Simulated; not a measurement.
# CeSi2Cr2C, PBE: a self-consistent calculation at fixed positions

Program: an electronic-structure code (development build), plane waves with its own PAW datasets. The cell is strained, with displaced atoms. It was generated, and needn't be a real material.

## Input

Lengths are in Å, energies in eV and positions fractional. Keys for the starting density, mixing and convergence are left out.

```yaml
crystal:
  lattice:
    - [3.867116, -0.027152, -0.058658]
    - [-0.027152, 4.091651, 0.109752]
    - [-0.077261, 0.144558, 5.230452]
  atoms:
    - { symbol: Ce, position: [0.066745, 0.030948, 0.976046] }
    - { symbol: Si, position: [0.516784, 0.518104, 0.20157] }
    - { symbol: Si, position: [0.539532, 0.5159, 0.77213] }
    - { symbol: Cr, position: [0.942959, 0.439951, 0.554376] }
    - { symbol: Cr, position: [0.449032, 0.988782, 0.552544] }
    - { symbol: C, position: [0.970964, 0.030243, 0.495142] }
kpoints:
  mp_grid: { grid: [5, 5, 4], shift: [0.0, 0.0, 0.5] }
magnetization:
  spin_polarized: true
scf:
  occupations: { method: fermi_dirac, width: 0.0329 }
hamiltonian:
  pseudopotentials: { kind: paw }
  xc: pbe
basis:
  ecutwfc: 420
```

## Result

- Free energy: -14853.1647 eV per cell, -2475.5274 eV per atom (its zero depends on the PAW datasets)
- Energy extrapolated to zero smearing: -14853.1562 eV per cell
- Valence electrons: 52
- k-points at the start of the run: 50
- Spin: collinear, with every site's spin moment under 0.01 μB

Electrons near each atom are the smooth valence density's integral over a sphere (radii in Å: Ce 1.40, Si 1.40, Cr 1.40, C 1.06). The spheres may overlap, only waves up to 11 Å⁻¹ are summed, and the values aren't ionic charges.

| Atom | Electrons |
|---|---|
| Ce 1 | 9.59 |
| Si 2 | 3.55 |
| Si 3 | 4.45 |
| Cr 4 | 14.58 |
| Cr 5 | 14.25 |
| C 6 | 4.11 |

Long-wave Fourier components of the smooth valence density, as its integral over the cell times exp(-iG·r), in electrons:

| h k l | d, Å | Re | Im |
|---|---|---|---|
| 0 0 1 | 5.223 | -16.6 | 9.37 |
| 0 1 0 | 4.087 | 6.45 | -4.84 |
| 1 0 0 | 3.866 | 5.00 | -1.08 |
| 0 1 1 | 3.307 | 2.55 | 3.14 |
| 1 0 -1 | 3.152 | 1.66 | -3.38 |
| 0 1 -1 | 3.137 | -0.01 | 1.66 |
| 1 0 1 | 3.064 | 1.49 | -2.04 |
| 1 -1 0 | 2.826 | -9.97 | -2.31 |
| 1 1 0 | 2.791 | -7.77 | -12.4 |
| 0 0 2 | 2.611 | 17.2 | -9.70 |
| 1 -1 -1 | 2.549 | 16.2 | 5.33 |
| 1 1 1 | 2.478 | 16.9 | 2.34 |
| 1 1 -1 | 2.446 | 10.1 | 10.4 |
| 1 -1 1 | 2.426 | 16.9 | -4.34 |

This state isn't known to be the ground state. An open f shell has many self-consistent states, and a run often ends in a higher one.
